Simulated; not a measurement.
# OH2, a composed functional: a self-consistent calculation at fixed positions

Program: an electronic-structure code (development build), plane waves with its own PAW datasets. The system is an isolated atom, molecule or cluster in a periodic box.

## Input

Lengths are in Å, energies in eV and positions fractional. Keys for the starting density, mixing and convergence are left out.

```yaml
crystal:
  lattice:
    - [9.437707, 0.0, 0.0]
    - [0.0, 10.227021, 0.0]
    - [0.0, 0.0, 9.324892]
  atoms:
    - { symbol: O, position: [0.533396609, 0.512003128, 0.476392045] }
    - { symbol: H, position: [0.495197804, 0.430591305, 0.472248479] }
    - { symbol: H, position: [0.466603391, 0.569408695, 0.527751521] }
kpoints:
  mp_grid: { grid: [1, 1, 1], shift: [0, 0, 0] }
magnetization:
  spin_polarized: false
scf:
  occupations: { method: fixed }
hamiltonian:
  pseudopotentials: { kind: paw }
  xc:
    exchange: pbe
    correlation: pbe
    exx: { coeff: 0.378, omega: 0.22 }
basis:
  ecutwfc: 420
```

## Result

- Free energy: -598.9490 eV per cell, -199.6497 eV per atom (its zero depends on the PAW datasets)
- Valence electrons: 8
- k-points at the start of the run: 1
- Spin: not polarised

Electrons near each atom are the smooth valence density's integral over a sphere (radii in Å: O 0.95, H 0.66). The spheres may overlap, only waves up to 11 Å⁻¹ are summed, and the values aren't ionic charges.

| Atom | Electrons |
|---|---|
| O 1 | 6.04 |
| H 2 | 1.22 |
| H 3 | 1.01 |

Long-wave Fourier components of the smooth valence density, as its integral over the cell times exp(-iG·r), in electrons:

| h k l | d, Å | Re | Im |
|---|---|---|---|
| 0 1 0 | 10.227 | -7.62 | 0.49 |
| 1 0 0 | 9.438 | -7.53 | 1.18 |
| 0 0 1 | 9.325 | -7.58 | -0.94 |
| 1 1 0 | 6.936 | 7.12 | -1.61 |
| 1 -1 0 | 6.936 | 7.23 | -0.70 |
| 0 1 1 | 6.891 | 7.23 | 0.45 |
| 0 1 -1 | 6.891 | 7.21 | -1.37 |
| 1 0 1 | 6.633 | 7.32 | -0.23 |
| 1 0 -1 | 6.633 | 6.95 | -2.01 |
| 1 1 1 | 5.565 | -6.93 | 0.69 |
| 1 1 -1 | 5.565 | -6.57 | 2.36 |
| 1 -1 1 | 5.565 | -7.03 | -0.22 |
| 1 -1 -1 | 5.565 | -6.68 | 1.55 |
| 0 2 0 | 5.114 | 6.61 | -0.88 |

This state isn't known to be the ground state.
